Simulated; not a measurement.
# Pb2Ti2O6, r2SCAN: a self-consistent calculation at fixed positions

Program: an electronic-structure code (development build), plane waves with its own PAW datasets. The cell matches entry 1011028 of the Crystallography Open Database, at 0.966 times its volume per atom.

## Input

Lengths are in Å, energies in eV and positions fractional. Keys for the starting density, mixing and convergence are left out.

```yaml
crystal:
  lattice:
    - [3.95454704, 4.1631494, 0.0]
    - [3.95454704, -4.1631494, 0.0]
    - [0.0, 0.0, 3.83096745]
  atoms:
    - { symbol: Pb, position: [0.0, 0.0, 0.0] }
    - { symbol: Pb, position: [0.5, 0.5, 0.0] }
    - { symbol: Ti, position: [0.0, 0.5, 0.5] }
    - { symbol: Ti, position: [0.5, 0.0, 0.5] }
    - { symbol: O, position: [0.0, 0.5, 0.0] }
    - { symbol: O, position: [0.5, 0.0, 0.0] }
    - { symbol: O, position: [0.25, 0.25, 0.5] }
    - { symbol: O, position: [0.75, 0.75, 0.5] }
    - { symbol: O, position: [0.25, 0.75, 0.5] }
    - { symbol: O, position: [0.75, 0.25, 0.5] }
kpoints:
  mp_grid: { grid: [3, 3, 5], shift: [0.5, 0.5, 0.0] }
magnetization:
  spin_polarized: true
scf:
  occupations: { method: fermi_dirac }
hamiltonian:
  pseudopotentials: { kind: paw }
  xc: r2scan
basis:
  ecutwfc: 500
```

## Result

- Free energy: -32271.2213 eV per cell, -3227.1221 eV per atom (its zero depends on the PAW datasets)
- Energy extrapolated to zero smearing: -32271.2213 eV per cell
- Valence electrons: 88
- k-points at the start of the run: 12
- Spin: collinear, with every site's spin moment under 0.01 μB

Electrons near each atom are the smooth valence density's integral over a sphere (radii in Å: Pb 1.40, Ti 1.40, O 0.95). The spheres may overlap, only waves up to 11 Å⁻¹ are summed, and the values aren't ionic charges.

| Atom | Electrons |
|---|---|
| Pb 1 | 11.75 |
| Pb 2 | 11.75 |
| Ti 3 | 11.73 |
| Ti 4 | 11.73 |
| O 5 | 5.76 |
| O 6 | 5.76 |
| O 7 | 5.67 |
| O 8 | 5.67 |
| O 9 | 5.72 |
| O 10 | 5.72 |

Long-wave Fourier components of the smooth valence density, as the integral over the cell of the density times exp(-iG·r), in electrons:

| h k l | d, Å | Re | Im |
|---|---|---|---|
| 1 -1 0 | 4.163 | -8.71 | 0.00 |
| 1 1 0 | 3.954 | -8.69 | 0.00 |
| 0 0 1 | 3.831 | -8.67 | 0.00 |
| 0 2 0 | 2.867 | 19.1 | 0.00 |
| 2 0 0 | 2.867 | 19.1 | 0.00 |
| 1 -1 1 | 2.819 | 18.8 | 0.00 |
| 1 -1 -1 | 2.819 | 18.8 | 0.00 |
| 1 1 1 | 2.752 | 18.3 | 0.00 |
| 1 1 -1 | 2.752 | 18.3 | 0.00 |
| 0 2 1 | 2.296 | 21.3 | 0.00 |
| 0 2 -1 | 2.296 | 21.3 | 0.00 |
| 2 0 1 | 2.296 | 21.3 | 0.00 |
| 2 0 -1 | 2.296 | 21.3 | 0.00 |
| 2 -2 0 | 2.082 | 38.7 | 0.00 |

This state isn't known to be the ground state.
